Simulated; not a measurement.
# Sr2P4, PBE: a self-consistent calculation at fixed positions

Program: an electronic-structure code (development build), plane waves with its own PAW datasets. The cell is a known structure type with other elements put in, then strained and with its atoms displaced. It was generated, and needn't be a real material.

## Input

Lengths are in Å, energies in eV and positions fractional. Keys for the starting density, mixing and convergence are left out.

```yaml
crystal:
  lattice:
    - [-2.267182, 4.059787, 4.010498]
    - [4.796388, 0.129459, 0.031085]
    - [2.478342, 4.197988, -4.019212]
  atoms:
    - { symbol: Sr, position: [0.306203, 0.091911, 0.200785] }
    - { symbol: Sr, position: [0.742786, 0.942774, 0.783255] }
    - { symbol: P, position: [0.274262, 0.282607, 0.628976] }
    - { symbol: P, position: [0.845207, 0.342496, 0.220759] }
    - { symbol: P, position: [0.738879, 0.655911, 0.393492] }
    - { symbol: P, position: [0.122222, 0.71941, 0.752197] }
kpoints:
  mp_grid: { grid: [3, 4, 3], shift: [0.5, 0.5, 0.5] }
magnetization:
  spin_polarized: false
scf:
  occupations: { method: fermi_dirac }
  lower_state_search: "off"
hamiltonian:
  pseudopotentials: { kind: paw }
  xc: pbe
basis:
  ecutwfc: 420
```

## Result

- Free energy: -10113.5089 eV per cell, -1685.5848 eV per atom (its zero depends on the PAW datasets)
- Energy extrapolated to zero smearing: -10113.4571 eV per cell
- Valence electrons: 40
- k-points at the start of the run: 18
- Spin: not polarised

Electrons near each atom are the smooth valence density's integral over a sphere (radii in Å: Sr 1.40, P 1.39). The spheres may overlap, only waves up to 11 Å⁻¹ are summed, and the values aren't ionic charges.

| Atom | Electrons |
|---|---|
| Sr 1 | 7.98 |
| Sr 2 | 8.01 |
| P 3 | 4.25 |
| P 4 | 4.22 |
| P 5 | 4.17 |
| P 6 | 4.27 |

Long-wave Fourier components of the smooth valence density, as its integral over the cell times exp(-iG·r), in electrons:

| h k l | d, Å | Re | Im |
|---|---|---|---|
| 0 0 1 | 5.773 | -0.99 | 0.66 |
| 1 0 0 | 5.757 | 1.09 | 1.01 |
| 0 1 1 | 4.241 | -3.04 | 1.55 |
| 0 1 0 | 4.142 | 6.62 | -1.28 |
| 1 0 1 | 4.125 | -3.32 | 1.74 |
| 1 -1 -1 | 4.095 | 7.00 | -1.28 |
| 1 -1 0 | 4.052 | 3.41 | -3.12 |
| 1 0 -1 | 4.030 | 3.33 | -2.38 |
| 1 1 1 | 2.989 | -10.1 | 1.92 |
| 0 1 2 | 2.976 | -11.8 | -0.12 |
| 1 1 0 | 2.936 | -6.73 | 0.96 |
| 1 -1 -2 | 2.907 | 4.32 | 0.03 |
| 0 0 2 | 2.886 | -10.5 | -1.29 |
| 2 0 0 | 2.879 | -11.3 | 2.51 |

This state isn't known to be the ground state.
